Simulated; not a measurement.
# F2Ba2O2Au, a composed functional: a self-consistent calculation at fixed positions

Program: an electronic-structure code (development build), plane waves with its own PAW datasets. The cell is a known structure type with other elements put in, at an estimated volume. It was generated, and needn't be a real material.

## Input

Lengths are in Å, energies in eV and positions fractional. Keys for the starting density, mixing and convergence are left out.

```yaml
crystal:
  lattice:
    - [0.0, 4.232132, 0.0]
    - [4.232132, 0.0, 0.0]
    - [2.116066, 2.116066, -7.179586]
  atoms:
    - { symbol: F, position: [0.75, 0.25, 0.5] }
    - { symbol: F, position: [0.25, 0.75, 0.5] }
    - { symbol: Ba, position: [0.3652, 0.3652, 0.2696] }
    - { symbol: Ba, position: [0.6348, 0.6348, 0.7304] }
    - { symbol: O, position: [0.5, 0.0, 0.0] }
    - { symbol: O, position: [0.0, 0.5, 0.0] }
    - { symbol: Au, position: [0.0, 0.0, 0.0] }
kpoints:
  mp_grid: { grid: [3, 3, 2], shift: [0, 0, 0] }
magnetization:
  spin_polarized: false
scf:
  occupations: { method: fermi_dirac }
hamiltonian:
  pseudopotentials: { kind: paw }
  xc:
    exchange: pbe
    correlation: pbe
    exx: { coeff: 0.376, omega: 0.329 }
basis:
  ecutwfc: 420
```

## Result

The hybrid ran on the mesh above. Its free energy and density were then corrected to a 5×5×3 mesh, by adding the change that a PBE run showed between the two meshes.

- Free energy: -27823.6488 eV per cell, -3974.8070 eV per atom (its zero depends on the PAW datasets)
- Valence electrons: 65
- k-points at the start of the run: 8
- Spin: not polarised

Electrons near each atom are the smooth valence density's integral over a sphere (radii in Å: F 0.96, Ba 1.40, O 0.95, Au 1.40). The spheres may overlap, only waves up to 11 Å⁻¹ are summed, and the values aren't ionic charges.

| Atom | Electrons |
|---|---|
| F 1 | 6.76 |
| F 2 | 6.76 |
| Ba 3 | 7.35 |
| Ba 4 | 7.35 |
| O 5 | 5.66 |
| O 6 | 5.66 |
| Au 7 | 17.99 |

Long-wave Fourier components of the smooth valence density, as its integral over the cell times exp(-iG·r), in electrons:

| h k l | d, Å | Re | Im |
|---|---|---|---|
| 0 0 1 | 7.180 | 13.3 | 0.00 |
| 0 1 0 | 4.059 | 7.21 | 0.00 |
| 0 1 1 | 4.059 | 7.21 | 0.00 |
| 1 0 0 | 4.059 | 7.21 | 0.00 |
| 1 0 1 | 4.059 | 7.21 | 0.00 |
| 0 0 2 | 3.590 | 26.7 | 0.00 |
| 0 1 2 | 3.171 | 18.5 | 0.00 |
| 0 1 -1 | 3.171 | 18.5 | 0.00 |
| 1 0 2 | 3.171 | 18.5 | 0.00 |
| 1 0 -1 | 3.171 | 18.5 | 0.00 |
| 1 1 1 | 2.993 | -1.72 | 0.00 |
| 1 -1 0 | 2.993 | -1.72 | 0.00 |
| 1 1 0 | 2.762 | 12.2 | 0.00 |
| 1 1 2 | 2.762 | 12.2 | 0.00 |

This state isn't known to be the ground state.
